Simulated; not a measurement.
# Nb3RbO10Sr2, PBE: a self-consistent calculation at fixed positions

Program: an electronic-structure code (development build), plane waves with its own PAW datasets. The cell is a known structure type with other elements put in, then strained and with its atoms displaced. It was generated, and needn't be a real material.

## Input

Lengths are in Å, energies in eV and positions fractional. Keys for the starting density, mixing and convergence are left out.

```yaml
crystal:
  lattice:
    - [3.869101, 0.005438, -0.060143]
    - [0.005438, 3.812515, -0.007792]
    - [-0.237234, -0.030736, 15.513346]
  atoms:
    - { symbol: Nb, position: [0.999572, 0.996171, 0.27672] }
    - { symbol: Nb, position: [0.001325, 0.9982, 0.720839] }
    - { symbol: Rb, position: [0.483089, 0.482215, 0.498695] }
    - { symbol: Nb, position: [0.991798, 0.011562, 5.7e-05] }
    - { symbol: O, position: [0.011148, 0.995594, 0.126943] }
    - { symbol: O, position: [0.988724, 0.968477, 0.860274] }
    - { symbol: O, position: [0.005855, 0.475038, 0.996905] }
    - { symbol: O, position: [0.519025, 0.983316, 0.004235] }
    - { symbol: Sr, position: [0.489035, 0.496288, 0.14594] }
    - { symbol: Sr, position: [0.533555, 0.508375, 0.860623] }
    - { symbol: O, position: [0.993351, 0.001276, 0.389565] }
    - { symbol: O, position: [0.98956, 0.000928, 0.606117] }
    - { symbol: O, position: [0.008109, 0.532057, 0.263141] }
    - { symbol: O, position: [0.481181, 0.007964, 0.25337] }
    - { symbol: O, position: [0.982345, 0.5047, 0.737409] }
    - { symbol: O, position: [0.514235, 8.8e-05, 0.749623] }
kpoints:
  mp_grid: { grid: [5, 5, 2], shift: [0.5, 0.5, 0.0] }
magnetization:
  spin_polarized: false
scf:
  occupations: { method: fermi_dirac }
  lower_state_search: "off"
hamiltonian:
  pseudopotentials: { kind: paw }
  xc: pbe
basis:
  ecutwfc: 420
```

## Result

- Free energy: -29704.7337 eV per cell, -1856.5459 eV per atom (its zero depends on the PAW datasets)
- Energy extrapolated to zero smearing: -29704.7312 eV per cell
- Valence electrons: 128
- k-points at the start of the run: 26
- Spin: not polarised

Electrons near each atom are the smooth valence density's integral over a sphere (radii in Å: Nb 1.40, Rb 1.40, O 0.95, Sr 1.40). The spheres may overlap, only waves up to 11 Å⁻¹ are summed, and the values aren't ionic charges.

| Atom | Electrons |
|---|---|
| Nb 1 | 12.81 |
| Nb 2 | 12.53 |
| Rb 3 | 7.43 |
| Nb 4 | 12.58 |
| O 5 | 5.74 |
| O 6 | 5.69 |
| O 7 | 5.90 |
| O 8 | 5.85 |
| Sr 9 | 8.11 |
| Sr 10 | 8.12 |
| O 11 | 5.73 |
| O 12 | 5.71 |
| O 13 | 5.89 |
| O 14 | 5.84 |
| O 15 | 5.85 |
| O 16 | 5.81 |

Long-wave Fourier components of the smooth valence density, as its integral over the cell times exp(-iG·r), in electrons:

| h k l | d, Å | Re | Im |
|---|---|---|---|
| 0 0 1 | 15.508 | 20.9 | -0.15 |
| 0 0 2 | 7.754 | -16.4 | 0.09 |
| 0 0 3 | 5.169 | 10.3 | -0.13 |
| 0 0 4 | 3.877 | 26.4 | -1.29 |
| 1 0 0 | 3.868 | 28.4 | 1.81 |
| 0 1 0 | 3.812 | 28.2 | 1.01 |
| 1 0 -1 | 3.780 | 5.21 | 0.91 |
| 1 0 1 | 3.726 | -2.13 | 2.10 |
| 0 1 -1 | 3.706 | 3.06 | 0.59 |
| 0 1 1 | 3.699 | 2.53 | 0.39 |
| 1 0 -2 | 3.504 | -6.15 | 0.18 |
| 0 1 -2 | 3.427 | -6.92 | -1.90 |
| 1 0 2 | 3.419 | -9.77 | 0.12 |
| 0 1 2 | 3.416 | -9.49 | -3.52 |

This state isn't known to be the ground state.
